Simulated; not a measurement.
# Li8Mn4Si4O16, PBE: a self-consistent calculation at fixed positions

Program: an electronic-structure code (development build), plane waves with its own PAW datasets. The cell is a slab in vacuum. It was generated, and needn't be a real material.

## Input

Lengths are in Å, energies in eV and positions fractional. Keys for the starting density, mixing and convergence are left out.

```yaml
crystal:
  lattice:
    - [5.163107, 0.0, 0.0]
    - [-0.169619, -8.448189, 0.0]
    - [0.0, 0.0, 24.73896235]
  atoms:
    - { symbol: Li, position: [0.997455, 0.589061, 0.47471321] }
    - { symbol: Li, position: [0.042853, 0.998564, 0.6417704] }
    - { symbol: Li, position: [0.523857, 0.325206, 0.36078348] }
    - { symbol: Li, position: [0.504763, 0.725075, 0.52654012] }
    - { symbol: Li, position: [0.007751, 0.879937, 0.38896825] }
    - { symbol: Li, position: [0.028164, 0.293967, 0.55630337] }
    - { symbol: Li, position: [0.489491, 0.031374, 0.44764473] }
    - { symbol: Li, position: [0.485226, 0.420174, 0.61413449] }
    - { symbol: Mn, position: [0.987457, 0.53517, 0.34358757], spin: 4.5 }
    - { symbol: Mn, position: [0.994182, 0.949946, 0.50998908], spin: 4.5 }
    - { symbol: Mn, position: [0.514295, 0.367199, 0.48979184], spin: -4.5 }
    - { symbol: Mn, position: [0.501772, 0.790129, 0.65641243], spin: 4.5 }
    - { symbol: Si, position: [0.979062, 0.234424, 0.42228323] }
    - { symbol: Si, position: [0.005052, 0.63642, 0.59363999] }
    - { symbol: Si, position: [0.493227, 0.710173, 0.40855082] }
    - { symbol: Si, position: [0.489558, 0.066821, 0.57686522] }
    - { symbol: O, position: [0.17521, 0.679084, 0.40967254] }
    - { symbol: O, position: [0.171456, 0.088478, 0.57527901] }
    - { symbol: O, position: [0.659341, 0.238394, 0.42821312] }
    - { symbol: O, position: [0.664049, 0.648689, 0.5986564] }
    - { symbol: O, position: [0.575289, 0.545829, 0.35436124] }
    - { symbol: O, position: [0.573589, 0.953885, 0.52913813] }
    - { symbol: O, position: [0.09501, 0.34902, 0.48080179] }
    - { symbol: O, position: [0.098347, 0.750879, 0.64235023] }
    - { symbol: O, position: [0.104217, 0.293204, 0.37115304] }
    - { symbol: O, position: [0.113676, 0.717379, 0.5398398] }
    - { symbol: O, position: [0.599276, 0.599525, 0.46936237] }
    - { symbol: O, position: [0.593157, 0.01123, 0.63782695] }
    - { symbol: O, position: [0.088493, 0.039987, 0.43916174] }
    - { symbol: O, position: [0.134274, 0.47548, 0.61147301] }
    - { symbol: O, position: [0.599612, 0.852949, 0.39619947] }
    - { symbol: O, position: [0.618375, 0.280822, 0.56409505] }
kpoints:
  mp_grid: { grid: [4, 2, 1], shift: [0.0, 0.5, 0.0] }
magnetization:
  spin_polarized: true
scf:
  occupations: { method: gaussian, width: 0.0165 }
hamiltonian:
  pseudopotentials: { kind: paw }
  xc: pbe
efield:
  axis: 3
  dipole_correction: true
basis:
  ecutwfc: 420
```

## Result

- Free energy: -28876.5030 eV per cell, -902.3907 eV per atom (its zero depends on the PAW datasets)
- Energy extrapolated to zero smearing: -28876.5016 eV per cell
- Valence electrons: 196
- k-points at the start of the run: 4
- Spin: collinear
- Total spin moment of the cell: about 10.2 μB

Electrons near each atom are the smooth valence density's integral over a sphere (radii in Å: Li 1.40, Mn 1.40, Si 1.40, O 0.95). The spheres may overlap, only waves up to 11 Å⁻¹ are summed, and the values aren't ionic charges. The spin moments are the program's own, from other spheres that don't overlap.

| Atom | Electrons | Spin moment, μB |
|---|---|---|
| Li 1 | 3.27 | 0.00 |
| Li 2 | 2.90 | 0.00 |
| Li 3 | 3.21 | 0.00 |
| Li 4 | 3.68 | 0.00 |
| Li 5 | 3.25 | 0.00 |
| Li 6 | 3.35 | 0.00 |
| Li 7 | 3.14 | 0.00 |
| Li 8 | 3.43 | 0.00 |
| Mn 9 | 13.75 | 4.07 |
| Mn 10 | 14.10 | 3.86 |
| Mn 11 | 14.24 | -3.85 |
| Mn 12 | 14.13 | 3.79 |
| Si 13 | 6.54 | 0.00 |
| Si 14 | 7.20 | 0.00 |
| Si 15 | 7.06 | 0.00 |
| Si 16 | 6.32 | 0.00 |
| O 17 | 5.78 | 0.04 |
| O 18 | 5.81 | 0.04 |
| O 19 | 5.83 | -0.04 |
| O 20 | 5.73 | 0.06 |
| O 21 | 5.59 | 0.04 |
| O 22 | 5.84 | 0.04 |
| O 23 | 5.68 | -0.03 |
| O 24 | 5.80 | 0.06 |
| O 25 | 5.87 | 0.04 |
| O 26 | 5.84 | 0.04 |
| O 27 | 5.71 | -0.03 |
| O 28 | 5.77 | 0.06 |
| O 29 | 5.77 | 0.04 |
| O 30 | 5.82 | 0.01 |
| O 31 | 6.03 | 0.00 |
| O 32 | 5.67 | -0.04 |

Long-wave Fourier components of the smooth valence density, as its integral over the cell times exp(-iG·r), in electrons:

| h k l | d, Å | Re | Im |
|---|---|---|---|
| 0 0 1 | 24.739 | -159 | 1.82 |
| 0 0 2 | 12.370 | 75.1 | -2.29 |
| 0 1 0 | 8.448 | -9.32 | 16.0 |
| 0 0 3 | 8.246 | 1.72 | 0.99 |
| 0 1 1 | 7.995 | -10.4 | 13.6 |
| 0 1 -1 | 7.995 | 17.7 | -27.4 |
| 0 1 2 | 6.976 | 24.5 | -35.0 |
| 0 1 -2 | 6.976 | -8.11 | 10.5 |
| 0 0 4 | 6.185 | -29.9 | 1.17 |
| 0 1 3 | 5.901 | -21.3 | 30.4 |
| 0 1 -3 | 5.901 | -9.61 | 18.4 |
| 1 0 0 | 5.162 | -2.30 | -0.94 |
| 1 0 1 | 5.053 | 4.92 | -14.3 |
| 1 0 -1 | 5.053 | -1.75 | 15.9 |

This state isn't known to be the ground state.
